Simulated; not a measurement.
# SrHg2, r2SCAN: a self-consistent calculation at fixed positions

Program: an electronic-structure code (development build), plane waves with its own PAW datasets. The cell is a crystal's, with a point defect. It was generated, and needn't be a real material.

## Input

Lengths are in Å, energies in eV and positions fractional. Keys for the starting density, mixing and convergence are left out.

```yaml
crystal:
  lattice:
    - [5.267935, 0.013828, -0.045369]
    - [-2.621992, 4.46802, 0.042943]
    - [-0.029367, 0.015142, 3.344265]
  atoms:
    - { symbol: Sr, position: [0.994623, 0.020882, 0.986651] }
    - { symbol: Hg, position: [0.374947, 0.683469, 0.484812] }
    - { symbol: Hg, position: [0.662595, 0.304763, 0.441035] }
kpoints:
  mp_grid: { grid: [4, 4, 5], shift: [0.5, 0.5, 0.5] }
magnetization:
  spin_polarized: false
scf:
  occupations: { method: fermi_dirac }
  lower_state_search: "off"
hamiltonian:
  pseudopotentials: { kind: paw }
  xc: r2scan
basis:
  ecutwfc: 500
```

## Result

- Free energy: -31212.0972 eV per cell, -10404.0324 eV per atom (its zero depends on the PAW datasets)
- Energy extrapolated to zero smearing: -31212.0799 eV per cell
- Valence electrons: 50
- k-points at the start of the run: 40
- Spin: not polarised

Electrons near each atom are the smooth valence density's integral over a sphere (radii in Å: Sr 1.40, Hg 1.40). The spheres may overlap, only waves up to 11 Å⁻¹ are summed, and the values aren't ionic charges.

| Atom | Electrons |
|---|---|
| Sr 1 | 8.07 |
| Hg 2 | 18.65 |
| Hg 3 | 18.65 |

Long-wave Fourier components of the smooth valence density, as its integral over the cell times exp(-iG·r), in electrons:

| h k l | d, Å | Re | Im |
|---|---|---|---|
| 1 0 0 | 4.550 | -13.1 | 2.59 |
| 1 -1 0 | 4.529 | -9.29 | 3.60 |
| 0 1 0 | 4.475 | -5.37 | -1.32 |
| 0 0 1 | 3.344 | -21.1 | -5.82 |
| 1 -1 -1 | 2.716 | 17.0 | -5.00 |
| 1 0 -1 | 2.708 | 14.8 | -4.16 |
| 0 1 1 | 2.690 | 9.27 | 1.27 |
| 1 0 1 | 2.681 | 20.1 | 2.32 |
| 0 1 -1 | 2.667 | 14.8 | -3.00 |
| 1 -1 1 | 2.665 | 12.2 | 1.61 |
| 2 -1 0 | 2.634 | 24.8 | -5.14 |
| 1 1 0 | 2.602 | 24.5 | -2.06 |
| 1 -2 0 | 2.590 | 24.6 | -3.01 |
| 2 0 0 | 2.275 | -1.18 | 1.23 |

This state isn't known to be the ground state.
